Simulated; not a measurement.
# W2O2Cl8, PBE: a self-consistent calculation at fixed positions

Program: an electronic-structure code (development build), plane waves with its own PAW datasets. The cell is disordered. It was generated, and needn't be a real material.

## Input

Lengths are in Å, energies in eV and positions fractional. Keys for the starting density, mixing and convergence are left out.

```yaml
crystal:
  lattice:
    - [6.461999, -0.693971, 1.270026]
    - [-0.85882, 7.155844, 0.90398]
    - [0.101876, -0.190682, 6.585994]
  atoms:
    - { symbol: W, position: [0.3441, 0.355823, 0.068536] }
    - { symbol: W, position: [0.265675, 0.579589, 0.561751] }
    - { symbol: O, position: [0.868457, 0.277374, 0.784738] }
    - { symbol: O, position: [0.815639, 0.962546, 0.920494] }
    - { symbol: Cl, position: [0.756278, 0.803547, 0.531073] }
    - { symbol: Cl, position: [0.53083, 0.005933, 0.299577] }
    - { symbol: Cl, position: [0.127255, 0.899889, 0.205303] }
    - { symbol: Cl, position: [0.555433, 0.26206, 0.60006] }
    - { symbol: Cl, position: [0.110895, 0.098235, 0.559624] }
    - { symbol: Cl, position: [0.444236, 0.897926, 0.844259] }
    - { symbol: Cl, position: [0.831015, 0.612812, 0.894774] }
    - { symbol: Cl, position: [0.890076, 0.515787, 0.301838] }
kpoints:
  mp_grid: { grid: [3, 3, 3], shift: [0.5, 0.0, 0.0] }
magnetization:
  spin_polarized: false
scf:
  occupations: { method: fermi_dirac }
  lower_state_search: "off"
hamiltonian:
  pseudopotentials: { kind: paw }
  xc: pbe
basis:
  ecutwfc: 420
```

## Result

- Free energy: -30513.7581 eV per cell, -2542.8132 eV per atom (its zero depends on the PAW datasets)
- Energy extrapolated to zero smearing: -30513.3480 eV per cell
- Valence electrons: 96
- k-points at the start of the run: 14
- Spin: not polarised

Electrons near each atom are the smooth valence density's integral over a sphere (radii in Å: W 1.40, O 0.95, Cl 1.28). The spheres may overlap, only waves up to 11 Å⁻¹ are summed, and the values aren't ionic charges.

| Atom | Electrons |
|---|---|
| W 1 | 11.52 |
| W 2 | 11.48 |
| O 3 | 5.14 |
| O 4 | 5.11 |
| Cl 5 | 5.95 |
| Cl 6 | 5.96 |
| Cl 7 | 5.95 |
| Cl 8 | 5.92 |
| Cl 9 | 5.92 |
| Cl 10 | 5.93 |
| Cl 11 | 5.92 |
| Cl 12 | 5.97 |

Long-wave Fourier components of the smooth valence density, as the integral over the cell of the density times exp(-iG·r), in electrons:

| h k l | d, Å | Re | Im |
|---|---|---|---|
| 0 1 0 | 7.054 | -1.48 | -0.21 |
| 0 0 1 | 6.379 | -4.32 | 6.08 |
| 1 0 0 | 6.316 | -2.11 | -3.83 |
| 1 -1 0 | 5.324 | 1.77 | 1.50 |
| 1 0 1 | 5.127 | -8.59 | 3.59 |
| 0 1 1 | 5.102 | 3.07 | -5.18 |
| 0 1 -1 | 4.431 | 0.84 | -3.62 |
| 1 -1 1 | 4.283 | -3.81 | -6.21 |
| 1 1 0 | 4.262 | -6.15 | 11.3 |
| 1 0 -1 | 4.041 | 6.20 | 3.07 |
| 1 1 1 | 4.023 | -2.02 | 6.38 |
| 1 -1 -1 | 3.916 | 16.3 | -1.45 |
| 0 2 0 | 3.527 | 7.84 | 6.89 |
| 1 -2 0 | 3.416 | 3.48 | 3.31 |

This state isn't known to be the ground state.
